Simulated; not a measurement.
# LuO6RuBa2, r2SCAN: a self-consistent calculation at fixed positions

Program: an electronic-structure code (development build), plane waves with its own PAW datasets. The cell is disordered. It was generated, and needn't be a real material.

## Input

Lengths are in Å, energies in eV and positions fractional. Keys for the starting density, mixing and convergence are left out.

```yaml
crystal:
  lattice:
    - [5.898888, -0.093882, 0.763643]
    - [-0.546106, 4.430426, 0.06156]
    - [-0.100844, 0.46407, 5.762604]
  atoms:
    - { symbol: Lu, position: [0.974108, 0.06952, 0.009895] }
    - { symbol: O, position: [0.609162, 0.110685, 0.198784] }
    - { symbol: O, position: [0.9976, 0.555674, 0.13666] }
    - { symbol: O, position: [0.587485, 0.345983, 0.96682] }
    - { symbol: O, position: [0.778733, 0.916332, 0.699487] }
    - { symbol: O, position: [0.813489, 0.463107, 0.770082] }
    - { symbol: O, position: [0.389559, 0.077799, 0.903399] }
    - { symbol: Ru, position: [0.315241, 0.59637, 0.901503] }
    - { symbol: Ba, position: [0.194619, 0.994593, 0.491235] }
    - { symbol: Ba, position: [0.634759, 0.58817, 0.399913] }
kpoints:
  mp_grid: { grid: [3, 4, 3], shift: [0.5, 0.5, 0.5] }
magnetization:
  spin_polarized: false
scf:
  occupations: { method: fermi_dirac, width: 0.0573 }
  lower_state_search: "off"
hamiltonian:
  pseudopotentials: { kind: paw }
  xc: r2scan
basis:
  ecutwfc: 500
```

## Result

- Free energy: -35966.7879 eV per cell, -3596.6788 eV per atom (its zero depends on the PAW datasets)
- Energy extrapolated to zero smearing: -35966.7619 eV per cell
- Valence electrons: 97
- k-points at the start of the run: 18
- Spin: not polarised

Electrons near each atom are the smooth valence density's integral over a sphere (radii in Å: Lu 1.40, O 0.95, Ru 1.40, Ba 1.40). The spheres may overlap, only waves up to 11 Å⁻¹ are summed, and the values aren't ionic charges.

| Atom | Electrons |
|---|---|
| Lu 1 | 22.92 |
| O 2 | 5.66 |
| O 3 | 5.64 |
| O 4 | 5.53 |
| O 5 | 5.54 |
| O 6 | 5.48 |
| O 7 | 5.59 |
| Ru 8 | 15.08 |
| Ba 9 | 7.46 |
| Ba 10 | 7.53 |

Long-wave Fourier components of the smooth valence density, as its integral over the cell times exp(-iG·r), in electrons:

| h k l | d, Å | Re | Im |
|---|---|---|---|
| 1 0 0 | 5.849 | 9.46 | 3.26 |
| 0 0 1 | 5.711 | 34.6 | 7.76 |
| 0 1 0 | 4.396 | 9.32 | -4.97 |
| 1 0 1 | 4.366 | 15.8 | -6.56 |
| 1 0 -1 | 3.854 | 7.77 | -1.85 |
| 1 -1 0 | 3.792 | 8.64 | 4.80 |
| 0 1 1 | 3.689 | 1.67 | -14.5 |
| 0 1 -1 | 3.309 | 8.88 | -7.79 |
| 1 1 0 | 3.289 | 20.1 | -0.09 |
| 1 -1 -1 | 3.183 | 5.97 | 9.48 |
| 1 -1 1 | 3.136 | -1.49 | 14.7 |
| 1 1 1 | 3.061 | 19.3 | 10.6 |
| 2 0 0 | 2.924 | 7.35 | 8.07 |
| 0 0 2 | 2.856 | 16.9 | 6.92 |

This state isn't known to be the ground state.
